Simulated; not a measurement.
# Bi8Ba2, PBE: a self-consistent calculation at fixed positions

Program: an electronic-structure code (development build), plane waves with its own PAW datasets. The cell is a known structure type with other elements put in, at an estimated volume. It was generated, and needn't be a real material.

## Input

Lengths are in Å, energies in eV and positions fractional. Keys for the starting density, mixing and convergence are left out.

```yaml
crystal:
  lattice:
    - [0.0, 5.39085, 0.0]
    - [6.250202, -2.695425, 0.0]
    - [-1.664696, 2.695425, -9.401678]
  atoms:
    - { symbol: Bi, position: [0.40451, 0.25814, 0.44912] }
    - { symbol: Bi, position: [0.59549, 0.74186, 0.55088] }
    - { symbol: Bi, position: [0.15147, 0.26137, 0.95843] }
    - { symbol: Bi, position: [0.84853, 0.73863, 0.04157] }
    - { symbol: Bi, position: [0.12513, 0.92911, 0.67885] }
    - { symbol: Bi, position: [0.87487, 0.07089, 0.32115] }
    - { symbol: Bi, position: [0.55169, 0.21847, 0.11509] }
    - { symbol: Bi, position: [0.44831, 0.78153, 0.88491] }
    - { symbol: Ba, position: [0.18161, 0.65051, 0.28729] }
    - { symbol: Ba, position: [0.81839, 0.34949, 0.71271] }
kpoints:
  mp_grid: { grid: [4, 3, 2], shift: [0.5, 0.0, 0.0] }
magnetization:
  spin_polarized: false
scf:
  occupations: { method: fermi_dirac }
  lower_state_search: "off"
hamiltonian:
  pseudopotentials: { kind: paw }
  xc: pbe
basis:
  ecutwfc: 420
```

## Result

- Free energy: -111073.3706 eV per cell, -11107.3371 eV per atom (its zero depends on the PAW datasets)
- Energy extrapolated to zero smearing: -111073.2581 eV per cell
- Valence electrons: 140
- k-points at the start of the run: 12
- Spin: not polarised

Electrons near each atom are the smooth valence density's integral over a sphere (radii in Å: Bi 1.40, Ba 1.40). The spheres may overlap, only waves up to 11 Å⁻¹ are summed, and the values aren't ionic charges.

| Atom | Electrons |
|---|---|
| Bi 1 | 12.92 |
| Bi 2 | 12.92 |
| Bi 3 | 12.88 |
| Bi 4 | 12.88 |
| Bi 5 | 12.90 |
| Bi 6 | 12.90 |
| Bi 7 | 12.83 |
| Bi 8 | 12.83 |
| Ba 9 | 7.39 |
| Ba 10 | 7.39 |

Long-wave Fourier components of the smooth valence density, as its integral over the cell times exp(-iG·r), in electrons:

| h k l | d, Å | Re | Im |
|---|---|---|---|
| 0 0 1 | 9.402 | 5.24 | 0.00 |
| 0 1 0 | 6.154 | 16.0 | 0.00 |
| 0 1 -1 | 5.618 | 11.1 | 0.00 |
| 1 0 0 | 4.860 | -5.84 | 0.00 |
| 1 -1 1 | 4.860 | -5.84 | 0.00 |
| 0 1 1 | 4.781 | -19.4 | 0.00 |
| 0 0 2 | 4.701 | 15.4 | 0.00 |
| 1 0 1 | 4.696 | 15.3 | 0.00 |
| 1 -1 0 | 4.696 | 15.3 | 0.00 |
| 0 1 -2 | 4.096 | -13.3 | 0.00 |
| 1 0 -1 | 4.018 | -3.13 | 0.00 |
| 1 -1 2 | 4.018 | -3.11 | 0.00 |
| 1 0 2 | 3.753 | -3.79 | 0.00 |
| 1 -1 -1 | 3.753 | -3.78 | 0.00 |

This state isn't known to be the ground state.
